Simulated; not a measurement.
# La2NiO4, r2SCAN: a self-consistent calculation at fixed positions

Program: an electronic-structure code (development build), plane waves with its own PAW datasets. The cell matches entry 2002186 of the Crystallography Open Database, at 0.964 times its volume per atom.

## Input

Lengths are in Å, energies in eV and positions fractional. Keys for the starting density, mixing and convergence are left out.

```yaml
crystal:
  lattice:
    - [-1.91424982, 1.91424982, 6.26378496]
    - [1.91424982, -1.91424982, 6.26378496]
    - [1.91424982, 1.91424982, -6.26378496]
  atoms:
    - { symbol: La, position: [0.3625, 0.3625, 0.0] }
    - { symbol: La, position: [0.6375, 0.6375, 0.0] }
    - { symbol: Ni, position: [0.0, 0.0, 0.0] }
    - { symbol: O, position: [0.5, 0.0, 0.5] }
    - { symbol: O, position: [0.0, 0.5, 0.5] }
    - { symbol: O, position: [0.1797, 0.1797, 0.0] }
    - { symbol: O, position: [0.8203, 0.8203, 0.0] }
kpoints:
  mp_grid: { grid: [5, 5, 7], shift: [0.5, 0.5, 0.5] }
magnetization:
  spin_polarized: true
scf:
  occupations: { method: fermi_dirac }
hamiltonian:
  pseudopotentials: { kind: paw }
  xc: r2scan
basis:
  ecutwfc: 500
```

## Result

- Free energy: -20659.0729 eV per cell, -2951.2961 eV per atom (its zero depends on the PAW datasets)
- Energy extrapolated to zero smearing: -20659.0639 eV per cell
- Valence electrons: 64
- k-points at the start of the run: 54
- Spin: collinear
- Total spin moment of the cell: about 1.9 μB

Electrons near each atom are the smooth valence density's integral over a sphere (radii in Å: La 1.40, Ni 1.38, O 0.95). The spheres may overlap, only waves up to 11 Å⁻¹ are summed, and the values aren't ionic charges. The spin moments are the program's own, from other spheres that don't overlap.

| Atom | Electrons | Spin moment, μB |
|---|---|---|
| La 1 | 8.25 | 0.00 |
| La 2 | 8.25 | 0.00 |
| Ni 3 | 18.32 | 1.56 |
| O 4 | 5.81 | 0.09 |
| O 5 | 5.81 | 0.09 |
| O 6 | 5.68 | 0.07 |
| O 7 | 5.68 | 0.07 |

Long-wave Fourier components of the smooth valence density, as its integral over the cell times exp(-iG·r), in electrons:

| h k l | d, Å | Re | Im |
|---|---|---|---|
| 1 1 -1 | 6.264 | 18.2 | 0.00 |
| 0 1 0 | 3.661 | 11.9 | 0.00 |
| 0 1 -1 | 3.661 | 11.9 | 0.00 |
| 1 0 0 | 3.661 | 11.9 | 0.00 |
| 1 0 -1 | 3.661 | 11.9 | 0.00 |
| 2 2 -2 | 3.132 | 13.1 | 0.00 |
| 1 2 -2 | 2.822 | 10.7 | 0.00 |
| 1 2 -1 | 2.822 | 10.7 | 0.00 |
| 2 1 -2 | 2.822 | 10.7 | 0.00 |
| 2 1 -1 | 2.822 | 10.7 | 0.00 |
| 0 0 1 | 2.707 | 19.5 | 0.00 |
| 1 -1 0 | 2.707 | 19.5 | 0.00 |
| 0 2 -1 | 2.485 | -1.61 | 0.00 |
| 1 1 0 | 2.485 | -1.61 | 0.00 |

This state isn't known to be the ground state.
